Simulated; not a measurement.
# Si4Cu4Ho4, PBE: a self-consistent calculation at fixed positions

Program: an electronic-structure code (development build), plane waves with its own PAW datasets. The cell is a crystal's, with a point defect. It was generated, and needn't be a real material.

## Input

Lengths are in Å, energies in eV and positions fractional. Keys for the starting density, mixing and convergence are left out.

```yaml
crystal:
  lattice:
    - [6.186737, 3.556754, -0.004758]
    - [-2.062479, 3.557158, 0.007882]
    - [4.113371, 0.009492, 7.292783]
  atoms:
    - { symbol: Si, position: [0.041177, 0.637425, 0.241168] }
    - { symbol: Cu, position: [0.532268, 0.131273, 0.257664] }
    - { symbol: Cu, position: [0.478686, 0.852872, 0.756854] }
    - { symbol: Cu, position: [0.949551, 0.371003, 0.755914] }
    - { symbol: Si, position: [0.305611, 0.363813, 0.766478] }
    - { symbol: Cu, position: [0.763573, 0.899821, 0.745639] }
    - { symbol: Si, position: [0.175062, 0.135168, 0.288602] }
    - { symbol: Si, position: [0.683776, 0.645378, 0.265015] }
    - { symbol: Ho, position: [0.025841, 0.947595, 0.979037] }
    - { symbol: Ho, position: [0.48617, 0.51033, 0.018581] }
    - { symbol: Ho, position: [0.276394, 0.728492, 0.50553] }
    - { symbol: Ho, position: [0.754366, 0.217628, 0.50224] }
kpoints:
  mp_grid: { grid: [3, 5, 3], shift: [0.0, 0.0, 0.0] }
magnetization:
  spin_polarized: false
scf:
  occupations: { method: fermi_dirac }
  lower_state_search: "off"
hamiltonian:
  pseudopotentials: { kind: paw }
  xc: pbe
basis:
  ecutwfc: 420
```

## Result

- Free energy: -74315.8752 eV per cell, -6192.9896 eV per atom (its zero depends on the PAW datasets)
- Energy extrapolated to zero smearing: -74314.5434 eV per cell
- Valence electrons: 176
- k-points at the start of the run: 23
- Spin: not polarised

Electrons near each atom are the smooth valence density's integral over a sphere (radii in Å: Si 1.40, Cu 1.40, Ho 1.40). The spheres may overlap, only waves up to 11 Å⁻¹ are summed, and the values aren't ionic charges.

| Atom | Electrons |
|---|---|
| Si 1 | 3.59 |
| Cu 2 | 18.84 |
| Cu 3 | 19.17 |
| Cu 4 | 18.59 |
| Si 5 | 3.52 |
| Cu 6 | 19.00 |
| Si 7 | 3.58 |
| Si 8 | 3.56 |
| Ho 9 | 19.03 |
| Ho 10 | 19.03 |
| Ho 11 | 19.04 |
| Ho 12 | 19.10 |

Long-wave Fourier components of the smooth valence density, as the integral over the cell of the density times exp(-iG·r), in electrons:

| h k l | d, Å | Re | Im |
|---|---|---|---|
| 0 0 1 | 7.299 | -0.80 | 30.9 |
| 1 0 0 | 6.415 | -17.4 | 16.5 |
| 1 0 1 | 6.408 | -11.6 | 13.2 |
| 1 0 -1 | 4.023 | 16.4 | -22.5 |
| 1 0 2 | 4.018 | 12.3 | -17.7 |
| 0 1 0 | 3.962 | 20.4 | 5.29 |
| 0 1 -1 | 3.954 | 17.0 | 2.16 |
| 0 0 2 | 3.650 | -9.15 | 3.48 |
| 1 -1 1 | 3.568 | 15.3 | -14.6 |
| 2 0 1 | 3.568 | 33.5 | -10.0 |
| 1 1 0 | 3.557 | 26.5 | 3.98 |
| 1 -1 0 | 3.211 | -24.2 | 22.4 |
| 2 0 0 | 3.207 | 23.9 | 10.9 |
| 2 0 2 | 3.204 | -22.7 | 0.72 |

This state isn't known to be the ground state. Spin polarisation was switched off, and a magnetic state may lie much lower.
